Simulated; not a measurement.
# Cs2Br2, Hartree-Fock: a self-consistent calculation at fixed positions

Program: an electronic-structure code (development build), plane waves with its own PAW datasets. The cell is strained, with displaced atoms. It was generated, and needn't be a real material.

## Input

Lengths are in Å, energies in eV and positions fractional. Keys for the starting density, mixing and convergence are left out.

```yaml
crystal:
  lattice:
    - [8.609839, -0.011821, 0.031669]
    - [-0.005911, 4.284114, -0.018476]
    - [0.015835, -0.018476, 4.33391]
  atoms:
    - { symbol: Cs, position: [0.007179, 0.992051, 0.007097] }
    - { symbol: Cs, position: [0.498726, 0.979914, 0.979308] }
    - { symbol: Br, position: [0.242078, 0.527244, 0.515264] }
    - { symbol: Br, position: [0.739957, 0.482981, 0.484259] }
kpoints:
  mp_grid: { grid: [1, 3, 3], shift: [0, 0, 0] }
magnetization:
  spin_polarized: false
scf:
  occupations: { method: fermi_dirac }
hamiltonian:
  pseudopotentials: { kind: paw }
  xc: hf
basis:
  ecutwfc: 420
```

## Result

The hybrid ran on the mesh above. Its free energy and density were then corrected to a 2×4×4 mesh, by adding the change that a PBE run showed between the two meshes.

- Free energy: -16707.5250 eV per cell, -4176.8813 eV per atom (its zero depends on the PAW datasets)
- Valence electrons: 32
- k-points at the start of the run: 5
- Spin: not polarised

Electrons near each atom are the smooth valence density's integral over a sphere (radii in Å: Cs 1.40, Br 1.40). The spheres may overlap, only waves up to 11 Å⁻¹ are summed, and the values aren't ionic charges.

| Atom | Electrons |
|---|---|
| Cs 1 | 6.67 |
| Cs 2 | 6.67 |
| Br 3 | 6.17 |
| Br 4 | 6.15 |

Long-wave Fourier components of the smooth valence density, as its integral over the cell times exp(-iG·r), in electrons:

| h k l | d, Å | Re | Im |
|---|---|---|---|
| 1 0 0 | 8.610 | -0.10 | -0.40 |
| 0 0 1 | 4.334 | 0.52 | 0.41 |
| 2 0 0 | 4.305 | 0.57 | -1.44 |
| 0 1 0 | 4.284 | 0.56 | 1.18 |
| 1 0 1 | 3.882 | 0.92 | -0.97 |
| 1 0 -1 | 3.860 | -0.75 | 0.49 |
| 1 -1 0 | 3.840 | -1.11 | 0.00 |
| 1 1 0 | 3.831 | 1.27 | -0.54 |
| 2 0 1 | 3.065 | 12.1 | 0.72 |
| 0 1 -1 | 3.060 | 12.2 | 0.07 |
| 2 0 -1 | 3.043 | 12.0 | 0.18 |
| 2 -1 0 | 3.041 | 11.9 | 0.10 |
| 0 1 1 | 3.034 | 11.8 | 0.60 |
| 2 1 0 | 3.033 | 11.9 | 0.78 |

This state isn't known to be the ground state.
